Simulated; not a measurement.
# Bi2Ba2S8B2, r2SCAN: a self-consistent calculation at fixed positions

Program: an electronic-structure code (development build), plane waves with its own PAW datasets. The cell is disordered. It was generated, and needn't be a real material.

## Input

Lengths are in Å, energies in eV and positions fractional. Keys for the starting density, mixing and convergence are left out.

```yaml
crystal:
  lattice:
    - [7.510721, 1.005565, 1.429699]
    - [-0.494213, 8.078592, -0.429304]
    - [-0.44068, 0.911235, 5.812331]
  atoms:
    - { symbol: Bi, position: [0.552119, 0.317089, 0.796805] }
    - { symbol: Bi, position: [0.166329, 0.993752, 0.366646] }
    - { symbol: Ba, position: [0.614289, 0.817015, 0.333638] }
    - { symbol: Ba, position: [0.077614, 0.765422, 0.915085] }
    - { symbol: S, position: [0.875217, 0.131872, 0.110024] }
    - { symbol: S, position: [0.087194, 0.594194, 0.442196] }
    - { symbol: S, position: [0.177802, 0.372738, 0.784948] }
    - { symbol: S, position: [0.920417, 0.224339, 0.663295] }
    - { symbol: S, position: [0.823515, 0.440037, 0.335777] }
    - { symbol: S, position: [0.150408, 0.337065, 0.228545] }
    - { symbol: S, position: [0.40741, 0.4638, 0.388009] }
    - { symbol: S, position: [0.70927, 0.983586, 0.790953] }
    - { symbol: B, position: [0.731691, 0.553664, 0.960037] }
    - { symbol: B, position: [0.451366, 0.189195, 0.244618] }
kpoints:
  mp_grid: { grid: [3, 3, 3], shift: [0.0, 0.5, 0.0] }
magnetization:
  spin_polarized: false
scf:
  occupations: { method: fermi_dirac }
  lower_state_search: "off"
hamiltonian:
  pseudopotentials: { kind: paw }
  xc: r2scan
basis:
  ecutwfc: 500
```

## Result

- Free energy: -44303.5289 eV per cell, -3164.5378 eV per atom (its zero depends on the PAW datasets)
- Energy extrapolated to zero smearing: -44303.3653 eV per cell
- Valence electrons: 104
- k-points at the start of the run: 14
- Spin: not polarised

Electrons near each atom are the smooth valence density's integral over a sphere (radii in Å: Bi 1.40, Ba 1.40, S 1.32, B 1.15). The spheres may overlap, only waves up to 11 Å⁻¹ are summed, and the values aren't ionic charges.

| Atom | Electrons |
|---|---|
| Bi 1 | 12.63 |
| Bi 2 | 12.76 |
| Ba 3 | 7.31 |
| Ba 4 | 7.33 |
| S 5 | 5.05 |
| S 6 | 5.17 |
| S 7 | 5.08 |
| S 8 | 5.03 |
| S 9 | 5.08 |
| S 10 | 5.10 |
| S 11 | 5.12 |
| S 12 | 5.16 |
| B 13 | 2.06 |
| B 14 | 2.12 |

Long-wave Fourier components of the smooth valence density, as the integral over the cell of the density times exp(-iG·r), in electrons:

| h k l | d, Å | Re | Im |
|---|---|---|---|
| 0 1 0 | 8.050 | -0.63 | -14.8 |
| 1 0 0 | 7.637 | 7.28 | -2.32 |
| 0 0 1 | 5.821 | -6.20 | -5.07 |
| 1 1 0 | 5.677 | 7.83 | 5.88 |
| 1 -1 0 | 5.413 | 4.16 | -6.14 |
| 0 1 1 | 4.957 | 8.52 | -8.67 |
| 1 0 1 | 4.935 | -10.5 | 1.50 |
| 0 1 -1 | 4.509 | -9.67 | 3.85 |
| 1 1 1 | 4.441 | -17.1 | 18.0 |
| 1 0 -1 | 4.374 | 8.03 | 14.3 |
| 0 2 0 | 4.025 | 0.97 | 14.2 |
| 1 -1 1 | 4.007 | 1.13 | -5.92 |
| 1 -1 -1 | 3.922 | -3.87 | 3.30 |
| 2 0 0 | 3.819 | 2.32 | -21.3 |

This state isn't known to be the ground state.
